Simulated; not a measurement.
# As2Mn2O7, r2SCAN: a self-consistent calculation at fixed positions

Program: an electronic-structure code (development build), plane waves with its own PAW datasets. The cell is strained, with displaced atoms. It was generated, and needn't be a real material.

## Input

Lengths are in Å, energies in eV and positions fractional. Keys for the starting density, mixing and convergence are left out.

```yaml
crystal:
  lattice:
    - [3.273395, 4.22352, -0.023849]
    - [3.377367, -4.303617, 0.093502]
    - [0.994046, 0.050202, -4.52613]
  atoms:
    - { symbol: As, position: [0.770699, 0.77906, 0.410591] }
    - { symbol: As, position: [0.228705, 0.226209, 0.590137] }
    - { symbol: Mn, position: [0.695707, 0.309959, 0.99506] }
    - { symbol: Mn, position: [0.307915, 0.702052, 0.991935] }
    - { symbol: O, position: [0.612443, 0.616814, 0.71415] }
    - { symbol: O, position: [0.393249, 0.393444, 0.280433] }
    - { symbol: O, position: [0.001199, 0.001423, 0.508116] }
    - { symbol: O, position: [0.609117, 0.929642, 0.211464] }
    - { symbol: O, position: [0.06828, 0.388385, 0.778749] }
    - { symbol: O, position: [0.395193, 0.072774, 0.781047] }
    - { symbol: O, position: [0.932659, 0.60482, 0.21563] }
kpoints:
  mp_grid: { grid: [4, 4, 4], shift: [0.0, 0.0, 0.0] }
magnetization:
  spin_polarized: false
scf:
  occupations: { method: fermi_dirac }
  lower_state_search: "off"
hamiltonian:
  pseudopotentials: { kind: paw }
  xc: r2scan
basis:
  ecutwfc: 500
```

## Result

- Free energy: -21508.9753 eV per cell, -1955.3614 eV per atom (its zero depends on the PAW datasets)
- Energy extrapolated to zero smearing: -21508.7667 eV per cell
- Valence electrons: 102
- k-points at the start of the run: 36
- Spin: not polarised

Electrons near each atom are the smooth valence density's integral over a sphere (radii in Å: As 1.40, Mn 1.40, O 0.95). The spheres may overlap, only waves up to 11 Å⁻¹ are summed, and the values aren't ionic charges.

| Atom | Electrons |
|---|---|
| As 1 | 17.52 |
| As 2 | 17.73 |
| Mn 3 | 14.32 |
| Mn 4 | 14.32 |
| O 5 | 5.96 |
| O 6 | 5.91 |
| O 7 | 6.11 |
| O 8 | 5.86 |
| O 9 | 5.91 |
| O 10 | 5.86 |
| O 11 | 5.82 |

Long-wave Fourier components of the smooth valence density, as its integral over the cell times exp(-iG·r), in electrons:

| h k l | d, Å | Re | Im |
|---|---|---|---|
| 0 1 0 | 5.248 | -6.05 | 0.22 |
| 1 0 0 | 5.101 | -7.20 | 0.30 |
| 0 0 1 | 4.535 | 1.51 | 1.38 |
| 1 -1 0 | 4.261 | 11.0 | 0.23 |
| 1 0 1 | 3.733 | 2.10 | 0.22 |
| 0 1 1 | 3.715 | 1.77 | 0.48 |
| 1 1 0 | 3.254 | -9.90 | -0.92 |
| 0 1 -1 | 3.204 | -27.0 | 0.22 |
| 1 -1 1 | 3.149 | -41.3 | -1.02 |
| 1 0 -1 | 3.126 | -26.9 | 0.18 |
| 1 -1 -1 | 3.064 | -40.9 | -0.40 |
| 1 1 1 | 2.945 | 43.4 | -0.43 |
| 1 -2 0 | 2.632 | 16.1 | 0.99 |
| 0 2 0 | 2.624 | -19.6 | 1.52 |

This state isn't known to be the ground state.
